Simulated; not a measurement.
# La6Ge13, r2SCAN: a self-consistent calculation at fixed positions

Program: an electronic-structure code (development build), plane waves with its own PAW datasets. The cell is a crystal's, with a point defect. It was generated, and needn't be a real material.

## Input

Lengths are in Å, energies in eV and positions fractional. Keys for the starting density, mixing and convergence are left out.

```yaml
crystal:
  lattice:
    - [8.394513, -0.009353, 0.011236]
    - [2.111964, -12.010993, 0.005131]
    - [-0.005727, 0.00083, -4.276322]
  atoms:
    - { symbol: La, position: [0.003075, 0.979693, 0.983974] }
    - { symbol: La, position: [0.495426, 0.984261, 0.001138] }
    - { symbol: La, position: [0.092189, 0.634765, 0.998061] }
    - { symbol: La, position: [0.583608, 0.63734, 0.028395] }
    - { symbol: La, position: [0.410573, 0.379299, 0.004418] }
    - { symbol: La, position: [0.911645, 0.375661, 0.014202] }
    - { symbol: Ge, position: [0.254941, 0.995758, 0.52254] }
    - { symbol: Ge, position: [0.73576, 0.00335, 0.500721] }
    - { symbol: Ge, position: [0.201831, 0.19468, 0.011502] }
    - { symbol: Ge, position: [0.677575, 0.195131, 0.017936] }
    - { symbol: Ge, position: [0.302373, 0.809172, 0.976803] }
    - { symbol: Ge, position: [0.814409, 0.815831, 0.026407] }
    - { symbol: Ge, position: [0.054223, 0.814755, 0.500595] }
    - { symbol: Ge, position: [0.557139, 0.813297, 0.50987] }
    - { symbol: Ge, position: [0.453131, 0.188208, 0.489544] }
    - { symbol: Ge, position: [0.944655, 0.207836, 0.461473] }
    - { symbol: Ge, position: [0.126723, 0.434516, 0.488176] }
    - { symbol: Ge, position: [0.358212, 0.575916, 0.511757] }
    - { symbol: Ge, position: [0.865306, 0.562886, 0.5109] }
kpoints:
  mp_grid: { grid: [2, 2, 4], shift: [0.0, 0.5, 0.0] }
magnetization:
  spin_polarized: false
scf:
  occupations: { method: cold, width: 0.0623 }
  lower_state_search: "off"
hamiltonian:
  pseudopotentials: { kind: paw }
  xc: r2scan
basis:
  ecutwfc: 500
```

## Result

- Free energy: -93533.0882 eV per cell, -4922.7941 eV per atom (its zero depends on the PAW datasets)
- Energy extrapolated to zero smearing: -93533.0892 eV per cell
- Valence electrons: 248
- k-points at the start of the run: 8
- Spin: not polarised

Electrons near each atom are the smooth valence density's integral over a sphere (radii in Å: La 1.40, Ge 1.40). The spheres may overlap, only waves up to 11 Å⁻¹ are summed, and the values aren't ionic charges.

| Atom | Electrons |
|---|---|
| La 1 | 8.37 |
| La 2 | 8.43 |
| La 3 | 8.37 |
| La 4 | 8.31 |
| La 5 | 8.29 |
| La 6 | 8.36 |
| Ge 7 | 12.88 |
| Ge 8 | 12.85 |
| Ge 9 | 12.80 |
| Ge 10 | 12.87 |
| Ge 11 | 12.98 |
| Ge 12 | 12.97 |
| Ge 13 | 12.94 |
| Ge 14 | 12.93 |
| Ge 15 | 12.82 |
| Ge 16 | 12.79 |
| Ge 17 | 13.07 |
| Ge 18 | 12.98 |
| Ge 19 | 13.08 |

Long-wave Fourier components of the smooth valence density, as its integral over the cell times exp(-iG·r), in electrons:

| h k l | d, Å | Re | Im |
|---|---|---|---|
| 0 1 0 | 12.009 | 21.3 | 8.53 |
| 1 0 0 | 8.266 | 6.87 | -11.1 |
| 1 1 0 | 7.441 | -13.5 | 6.39 |
| 1 -1 0 | 6.314 | -10.3 | 10.1 |
| 0 2 0 | 6.004 | -10.3 | -1.41 |
| 1 2 0 | 5.319 | 9.73 | 6.47 |
| 1 -2 0 | 4.499 | 0.30 | -16.8 |
| 0 0 1 | 4.276 | -18.6 | -3.84 |
| 2 1 0 | 4.136 | -13.3 | -13.8 |
| 2 0 0 | 4.133 | -0.48 | 8.68 |
| 0 1 -1 | 4.029 | 10.8 | -4.33 |
| 0 1 1 | 4.028 | -2.36 | -2.08 |
| 0 3 0 | 4.003 | -36.2 | 20.1 |
| 1 3 0 | 3.877 | -10.4 | -3.14 |

This state isn't known to be the ground state.
